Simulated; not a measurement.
# NaTlCs2Br6, r2SCAN: a self-consistent calculation at fixed positions

Program: an electronic-structure code (development build), plane waves with its own PAW datasets. The cell is a known structure type with other elements put in, at an estimated volume. It was generated, and needn't be a real material.

## Input

Lengths are in Å, energies in eV and positions fractional. Keys for the starting density, mixing and convergence are left out.

```yaml
crystal:
  lattice:
    - [0.0, 5.536086, 5.536086]
    - [5.536086, 0.0, 5.536086]
    - [5.536086, 5.536086, 0.0]
  atoms:
    - { symbol: Na, position: [0.0, 0.0, 0.0] }
    - { symbol: Tl, position: [0.5, 0.5, 0.5] }
    - { symbol: Cs, position: [0.25, 0.25, 0.25] }
    - { symbol: Cs, position: [0.75, 0.75, 0.75] }
    - { symbol: Br, position: [0.7477, 0.2523, 0.2523] }
    - { symbol: Br, position: [0.2523, 0.7477, 0.2523] }
    - { symbol: Br, position: [0.2523, 0.7477, 0.7477] }
    - { symbol: Br, position: [0.7477, 0.2523, 0.7477] }
    - { symbol: Br, position: [0.2523, 0.2523, 0.7477] }
    - { symbol: Br, position: [0.7477, 0.7477, 0.2523] }
kpoints:
  mp_grid: { grid: [3, 3, 3], shift: [0.0, 0.0, 0.0] }
magnetization:
  spin_polarized: false
scf:
  occupations: { method: fermi_dirac }
  lower_state_search: "off"
hamiltonian:
  pseudopotentials: { kind: paw }
  xc: r2scan
basis:
  ecutwfc: 500
```

## Result

- Free energy: -41090.7456 eV per cell, -4109.0746 eV per atom (its zero depends on the PAW datasets)
- Energy extrapolated to zero smearing: -41090.7451 eV per cell
- Valence electrons: 82
- k-points at the start of the run: 4
- Spin: not polarised

Electrons near each atom are the smooth valence density's integral over a sphere (radii in Å: Na 1.40, Tl 1.40, Cs 1.40, Br 1.40). The spheres may overlap, only waves up to 11 Å⁻¹ are summed, and the values aren't ionic charges.

| Atom | Electrons |
|---|---|
| Na 1 | 8.33 |
| Tl 2 | 11.14 |
| Cs 3 | 6.67 |
| Cs 4 | 6.67 |
| Br 5 | 6.11 |
| Br 6 | 6.11 |
| Br 7 | 6.11 |
| Br 8 | 6.11 |
| Br 9 | 6.11 |
| Br 10 | 6.11 |

Long-wave Fourier components of the smooth valence density, as its integral over the cell times exp(-iG·r), in electrons:

| h k l | d, Å | Re | Im |
|---|---|---|---|
| 0 0 1 | 6.393 | -3.29 | 0.00 |
| 0 1 0 | 6.393 | -3.29 | 0.00 |
| 1 0 0 | 6.393 | -3.29 | 0.00 |
| 1 1 1 | 6.393 | -3.29 | 0.00 |
| 0 1 1 | 5.536 | 16.8 | 0.00 |
| 1 0 1 | 5.536 | 16.8 | 0.00 |
| 1 1 0 | 5.536 | 16.8 | 0.00 |
| 0 1 -1 | 3.915 | 16.3 | 0.00 |
| 1 0 -1 | 3.915 | 16.3 | 0.00 |
| 1 1 2 | 3.915 | 16.3 | 0.00 |
| 1 2 1 | 3.915 | 16.3 | 0.00 |
| 1 -1 0 | 3.915 | 16.3 | 0.00 |
| 2 1 1 | 3.915 | 16.3 | 0.00 |
| 0 1 2 | 3.338 | -0.60 | 0.00 |

This state isn't known to be the ground state.
